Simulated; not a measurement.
# Na4AgSb2, a composed functional: a self-consistent calculation at fixed positions

Program: an electronic-structure code (development build), plane waves with its own PAW datasets. The cell is a crystal's, with a point defect. It was generated, and needn't be a real material.

## Input

Lengths are in Å, energies in eV and positions fractional. Keys for the starting density, mixing and convergence are left out.

```yaml
crystal:
  lattice:
    - [4.605239, 3.912665, 0.004464]
    - [4.604547, -3.911852, -0.003373]
    - [-0.000678, -0.005725, -5.708352]
  atoms:
    - { symbol: Na, position: [0.700475, 0.972123, 0.780707] }
    - { symbol: Na, position: [0.31558, 0.029106, 0.200741] }
    - { symbol: Na, position: [0.000687, 0.71101, 0.238385] }
    - { symbol: Na, position: [0.998365, 0.385261, 0.784755] }
    - { symbol: Ag, position: [0.481292, 0.508761, 0.489959] }
    - { symbol: Sb, position: [0.197207, 0.761434, 0.732125] }
    - { symbol: Sb, position: [0.795969, 0.194703, 0.277427] }
kpoints:
  mp_grid: { grid: [2, 2, 2], shift: [0, 0, 0] }
magnetization:
  spin_polarized: false
scf:
  occupations: { method: fermi_dirac, width: 0.0409 }
hamiltonian:
  pseudopotentials: { kind: paw }
  xc:
    exchange: pbe
    correlation: pbe
    exx: { coeff: 0.226, omega: 0.311 }
basis:
  ecutwfc: 420
```

## Result

The hybrid ran on the mesh above. Its free energy and density were then corrected to a 3×3×3 mesh, by adding the change that a PBE run showed between the two meshes.

- Free energy: -26517.9028 eV per cell, -3788.2718 eV per atom (its zero depends on the PAW datasets)
- Valence electrons: 85
- k-points at the start of the run: 8
- Spin: not polarised

Electrons near each atom are the smooth valence density's integral over a sphere (radii in Å: Na 1.40, Ag 1.40, Sb 1.40). The spheres may overlap, only waves up to 11 Å⁻¹ are summed, and the values aren't ionic charges.

| Atom | Electrons |
|---|---|
| Na 1 | 8.24 |
| Na 2 | 8.24 |
| Na 3 | 8.30 |
| Na 4 | 8.30 |
| Ag 5 | 18.10 |
| Sb 6 | 13.20 |
| Sb 7 | 13.11 |

Long-wave Fourier components of the smooth valence density, as its integral over the cell times exp(-iG·r), in electrons:

| h k l | d, Å | Re | Im |
|---|---|---|---|
| 1 0 0 | 5.963 | 1.51 | -1.49 |
| 0 1 0 | 5.963 | -3.74 | 4.12 |
| 0 0 1 | 5.708 | -14.1 | -0.90 |
| 1 1 0 | 4.605 | 23.6 | 7.47 |
| 1 0 -1 | 4.127 | 7.41 | -1.45 |
| 0 1 1 | 4.126 | 4.67 | -6.40 |
| 0 1 -1 | 4.120 | 28.6 | 4.45 |
| 1 0 1 | 4.120 | 22.3 | 2.29 |
| 1 -1 0 | 3.912 | -14.0 | 2.55 |
| 1 1 -1 | 3.584 | -17.7 | 1.64 |
| 1 1 1 | 3.584 | -22.2 | -6.45 |
| 1 -1 -1 | 3.230 | 1.85 | 1.72 |
| 1 -1 1 | 3.224 | -27.2 | -7.88 |
| 2 0 0 | 2.982 | 1.48 | 3.39 |

This state isn't known to be the ground state.
